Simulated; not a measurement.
# Zn4Ge2O8, PBE: a self-consistent calculation at fixed positions

Program: an electronic-structure code (development build), plane waves with its own PAW datasets. The cell is a known structure type with other elements put in, at an estimated volume. It was generated, and needn't be a real material.

## Input

Lengths are in Å, energies in eV and positions fractional. Keys for the starting density, mixing and convergence are left out.

```yaml
crystal:
  lattice:
    - [5.322975, 0.0, 0.0]
    - [0.0, 9.381465, 0.0]
    - [0.0, 0.0, 2.98823]
  atoms:
    - { symbol: Zn, position: [0.0622, 0.3222, 0.5] }
    - { symbol: Zn, position: [0.9378, 0.6778, 0.5] }
    - { symbol: Zn, position: [0.5622, 0.1778, 0.5] }
    - { symbol: Zn, position: [0.4378, 0.8222, 0.5] }
    - { symbol: Ge, position: [0.0, 0.0, 0.0] }
    - { symbol: Ge, position: [0.5, 0.5, 0.0] }
    - { symbol: O, position: [0.2295, 0.0433, 0.5] }
    - { symbol: O, position: [0.7705, 0.9567, 0.5] }
    - { symbol: O, position: [0.7295, 0.4567, 0.5] }
    - { symbol: O, position: [0.2705, 0.5433, 0.5] }
    - { symbol: O, position: [0.3722, 0.3141, 0.0] }
    - { symbol: O, position: [0.6278, 0.6859, 0.0] }
    - { symbol: O, position: [0.8722, 0.1859, 0.0] }
    - { symbol: O, position: [0.1278, 0.8141, 0.0] }
kpoints:
  mp_grid: { grid: [4, 2, 6], shift: [0.5, 0.0, 0.0] }
magnetization:
  spin_polarized: false
scf:
  occupations: { method: fermi_dirac }
  lower_state_search: "off"
hamiltonian:
  pseudopotentials: { kind: paw }
  xc: pbe
basis:
  ecutwfc: 420
```

## Result

- Free energy: -26405.3800 eV per cell, -1886.0986 eV per atom (its zero depends on the PAW datasets)
- Energy extrapolated to zero smearing: -26405.3799 eV per cell
- Valence electrons: 124
- k-points at the start of the run: 16
- Spin: not polarised

Electrons near each atom are the smooth valence density's integral over a sphere (radii in Å: Zn 1.40, Ge 1.40, O 0.95). The spheres may overlap, only waves up to 11 Å⁻¹ are summed, and the values aren't ionic charges.

| Atom | Electrons |
|---|---|
| Zn 1 | 11.13 |
| Zn 2 | 11.13 |
| Zn 3 | 11.13 |
| Zn 4 | 11.13 |
| Ge 5 | 14.14 |
| Ge 6 | 14.14 |
| O 7 | 5.70 |
| O 8 | 5.70 |
| O 9 | 5.70 |
| O 10 | 5.70 |
| O 11 | 5.69 |
| O 12 | 5.69 |
| O 13 | 5.69 |
| O 14 | 5.69 |

Long-wave Fourier components of the smooth valence density, as its integral over the cell times exp(-iG·r), in electrons:

| h k l | d, Å | Re | Im |
|---|---|---|---|
| 0 2 0 | 4.691 | 1.71 | 0.00 |
| 1 1 0 | 4.630 | 15.2 | 0.00 |
| 1 -1 0 | 4.630 | 15.2 | 0.00 |
| 1 2 0 | 3.519 | 11.0 | 0.00 |
| 1 -2 0 | 3.519 | -11.0 | 0.00 |
| 0 0 1 | 2.988 | -14.7 | 0.00 |
| 1 3 0 | 2.696 | 37.1 | 0.00 |
| 1 -3 0 | 2.696 | 37.1 | 0.00 |
| 2 0 0 | 2.662 | 23.4 | 0.00 |
| 2 1 0 | 2.560 | -5.87 | 0.00 |
| 2 -1 0 | 2.560 | 5.87 | 0.00 |
| 0 2 1 | 2.520 | 11.5 | 0.00 |
| 0 2 -1 | 2.520 | 11.5 | 0.00 |
| 1 1 1 | 2.511 | 31.8 | 0.00 |

This state isn't known to be the ground state.
